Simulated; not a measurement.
# NCe5, PBE: a self-consistent calculation at fixed positions

Program: an electronic-structure code (development build), plane waves with its own PAW datasets. The system is an isolated atom, molecule or cluster in a periodic box.

## Input

Lengths are in Å, energies in eV and positions fractional. Keys for the starting density, mixing and convergence are left out.

```yaml
crystal:
  lattice:
    - [14.234431, 0.0, 0.0]
    - [0.0, 14.234431, 0.0]
    - [0.0, 0.0, 14.234431]
  atoms:
    - { symbol: "N", position: [0.5, 0.5, 0.5] }
    - { symbol: Ce, position: [0.5, 0.329425018, 0.5] }
    - { symbol: Ce, position: [0.670574982, 0.5, 0.5] }
    - { symbol: Ce, position: [0.5, 0.5, 0.329425018] }
    - { symbol: Ce, position: [0.329425018, 0.5, 0.5] }
    - { symbol: Ce, position: [0.5, 0.5, 0.670574982] }
kpoints:
  mp_grid: { grid: [1, 1, 1], shift: [0.0, 0.0, 0.0] }
magnetization:
  spin_polarized: false
scf:
  occupations: { method: fermi_dirac }
  lower_state_search: "off"
hamiltonian:
  pseudopotentials: { kind: paw }
  xc: pbe
basis:
  ecutwfc: 420
```

## Result

- Free energy: -33253.0834 eV per cell, -5542.1806 eV per atom (its zero depends on the PAW datasets)
- Energy extrapolated to zero smearing: -33252.0773 eV per cell
- Valence electrons: 65
- k-points at the start of the run: 1
- Spin: not polarised

Electrons near each atom are the smooth valence density's integral over a sphere (radii in Å: N 1.02, Ce 1.40). The spheres may overlap, only waves up to 11 Å⁻¹ are summed, and the values aren't ionic charges.

| Atom | Electrons |
|---|---|
| N 1 | 4.79 |
| Ce 2 | 9.38 |
| Ce 3 | 9.37 |
| Ce 4 | 9.37 |
| Ce 5 | 9.37 |
| Ce 6 | 9.37 |

Long-wave Fourier components of the smooth valence density, as its integral over the cell times exp(-iG·r), in electrons:

| h k l | d, Å | Re | Im |
|---|---|---|---|
| 0 0 1 | 14.234 | -50.1 | 0.00 |
| 0 1 0 | 14.234 | -56.0 | -10.1 |
| 1 0 0 | 14.234 | -50.1 | 0.00 |
| 0 1 1 | 10.065 | 42.3 | 9.58 |
| 0 1 -1 | 10.065 | 42.3 | 9.58 |
| 1 0 1 | 10.065 | 36.8 | 0.00 |
| 1 0 -1 | 10.065 | 36.8 | 0.00 |
| 1 1 0 | 10.065 | 42.3 | 9.58 |
| 1 -1 0 | 10.065 | 42.3 | -9.58 |
| 1 1 1 | 8.218 | -30.0 | -9.09 |
| 1 1 -1 | 8.218 | -30.0 | -9.09 |
| 1 -1 1 | 8.218 | -30.0 | 9.09 |
| 1 -1 -1 | 8.218 | -30.0 | 9.09 |
| 0 0 2 | 7.117 | 23.3 | 0.00 |

This state isn't known to be the ground state.
